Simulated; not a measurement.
# PNdSnNbRh, r2SCAN: a self-consistent calculation at fixed positions

Program: an electronic-structure code (development build), plane waves with its own PAW datasets. The cell is a stack of two films. It was generated, and needn't be a real material.

## Input

Lengths are in Å, energies in eV and positions fractional. Keys for the starting density, mixing and convergence are left out.

```yaml
crystal:
  lattice:
    - [4.138329, 0.041027, -0.002851]
    - [2.033634, -3.508809, -0.008789]
    - [-0.005088, 0.015176, 7.300102]
  atoms:
    - { symbol: P, position: [0.319276, 0.314889, 0.120314] }
    - { symbol: Nd, position: [0.981971, 0.013661, 0.309223] }
    - { symbol: Sn, position: [0.215058, 0.800637, 0.703375] }
    - { symbol: Nb, position: [0.894666, 0.52023, 0.586493] }
    - { symbol: Rh, position: [0.542516, 0.138293, 0.837192] }
kpoints:
  mp_grid: { grid: [5, 5, 3], shift: [0.0, 0.5, 0.5] }
magnetization:
  spin_polarized: false
scf:
  occupations: { method: fermi_dirac, width: 0.0245 }
  lower_state_search: standard
hamiltonian:
  pseudopotentials: { kind: paw }
  xc: r2scan
basis:
  ecutwfc: 500
```

## Result

- Free energy: -25117.0796 eV per cell, -5023.4159 eV per atom (its zero depends on the PAW datasets)
- Energy extrapolated to zero smearing: -25117.0670 eV per cell
- Valence electrons: 63
- k-points at the start of the run: 38
- Spin: not polarised

Electrons near each atom are the smooth valence density's integral over a sphere (radii in Å: P 1.39, Nd 1.40, Sn 1.40, Nb 1.40, Rh 1.40). The spheres may overlap, only waves up to 11 Å⁻¹ are summed, and the values aren't ionic charges.

| Atom | Electrons |
|---|---|
| P 1 | 4.74 |
| Nd 2 | 11.75 |
| Sn 3 | 13.05 |
| Nb 4 | 11.76 |
| Rh 5 | 16.54 |

Long-wave Fourier components of the smooth valence density, as its integral over the cell times exp(-iG·r), in electrons:

| h k l | d, Å | Re | Im |
|---|---|---|---|
| 0 0 1 | 7.300 | -6.59 | 17.2 |
| 0 0 2 | 3.650 | -15.6 | 1.31 |
| 1 0 0 | 3.601 | 3.56 | -2.35 |
| 1 1 0 | 3.539 | 3.42 | 8.01 |
| 0 1 0 | 3.529 | 9.57 | -2.31 |
| 1 0 1 | 3.231 | -11.9 | -12.0 |
| 1 0 -1 | 3.228 | -17.1 | 9.02 |
| 1 1 -1 | 3.188 | 1.60 | 14.4 |
| 0 1 -1 | 3.182 | 8.76 | -7.87 |
| 1 1 1 | 3.180 | -8.01 | 4.95 |
| 0 1 1 | 3.172 | 3.14 | -9.62 |
| 1 0 2 | 2.565 | -3.26 | -2.92 |
| 1 0 -2 | 2.562 | 5.43 | 14.4 |
| 1 1 -2 | 2.545 | -0.42 | -5.86 |

This state isn't known to be the ground state.
